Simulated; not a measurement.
# Co2YRu2, r2SCAN: a self-consistent calculation at fixed positions

Program: an electronic-structure code (development build), plane waves with its own PAW datasets. The cell is a known structure type with other elements put in, at an estimated volume. It was generated, and needn't be a real material.

## Input

Lengths are in Å, energies in eV and positions fractional. Keys for the starting density, mixing and convergence are left out.

```yaml
crystal:
  lattice:
    - [0.0, 4.0184258, 0.0]
    - [4.0184258, 0.0, 0.0]
    - [2.00921341, 2.00921341, -4.6847078]
  atoms:
    - { symbol: Co, position: [0.375, 0.375, 0.25] }
    - { symbol: Co, position: [0.625, 0.625, 0.75] }
    - { symbol: "Y", position: [0.0, 0.0, 0.0] }
    - { symbol: Ru, position: [0.75, 0.25, 0.5] }
    - { symbol: Ru, position: [0.25, 0.75, 0.5] }
kpoints:
  mp_grid: { grid: [5, 5, 4], shift: [0.5, 0.5, 0.0] }
magnetization:
  spin_polarized: false
scf:
  occupations: { method: fermi_dirac, width: 0.0334 }
  lower_state_search: "off"
hamiltonian:
  pseudopotentials: { kind: paw }
  xc: r2scan
basis:
  ecutwfc: 500
```

## Result

- Free energy: -25903.2933 eV per cell, -5180.6587 eV per atom (its zero depends on the PAW datasets)
- Energy extrapolated to zero smearing: -25903.2858 eV per cell
- Valence electrons: 77
- k-points at the start of the run: 33
- Spin: not polarised

Electrons near each atom are the smooth valence density's integral over a sphere (radii in Å: Co 1.39, Y 1.40, Ru 1.40). The spheres may overlap, only waves up to 11 Å⁻¹ are summed, and the values aren't ionic charges.

| Atom | Electrons |
|---|---|
| Co 1 | 17.36 |
| Co 2 | 17.36 |
| Y 3 | 8.92 |
| Ru 4 | 15.46 |
| Ru 5 | 15.46 |

Long-wave Fourier components of the smooth valence density, as its integral over the cell times exp(-iG·r), in electrons:

| h k l | d, Å | Re | Im |
|---|---|---|---|
| 0 0 1 | 4.685 | -17.9 | 0.00 |
| 0 1 0 | 3.693 | -13.1 | 0.00 |
| 0 1 1 | 3.693 | -13.1 | 0.00 |
| 1 0 0 | 3.693 | -13.1 | 0.00 |
| 1 0 1 | 3.693 | -13.1 | 0.00 |
| 1 1 1 | 2.841 | 11.0 | 0.00 |
| 1 -1 0 | 2.841 | 11.0 | 0.00 |
| 0 1 2 | 2.466 | 20.0 | 0.00 |
| 1 0 2 | 2.466 | 20.0 | 0.00 |
| 0 1 -1 | 2.466 | 20.0 | 0.00 |
| 1 0 -1 | 2.466 | 20.0 | 0.00 |
| 1 1 0 | 2.429 | 19.3 | 0.00 |
| 1 1 2 | 2.429 | 19.3 | 0.00 |
| 1 -1 1 | 2.429 | 19.3 | 0.00 |

This state isn't known to be the ground state.
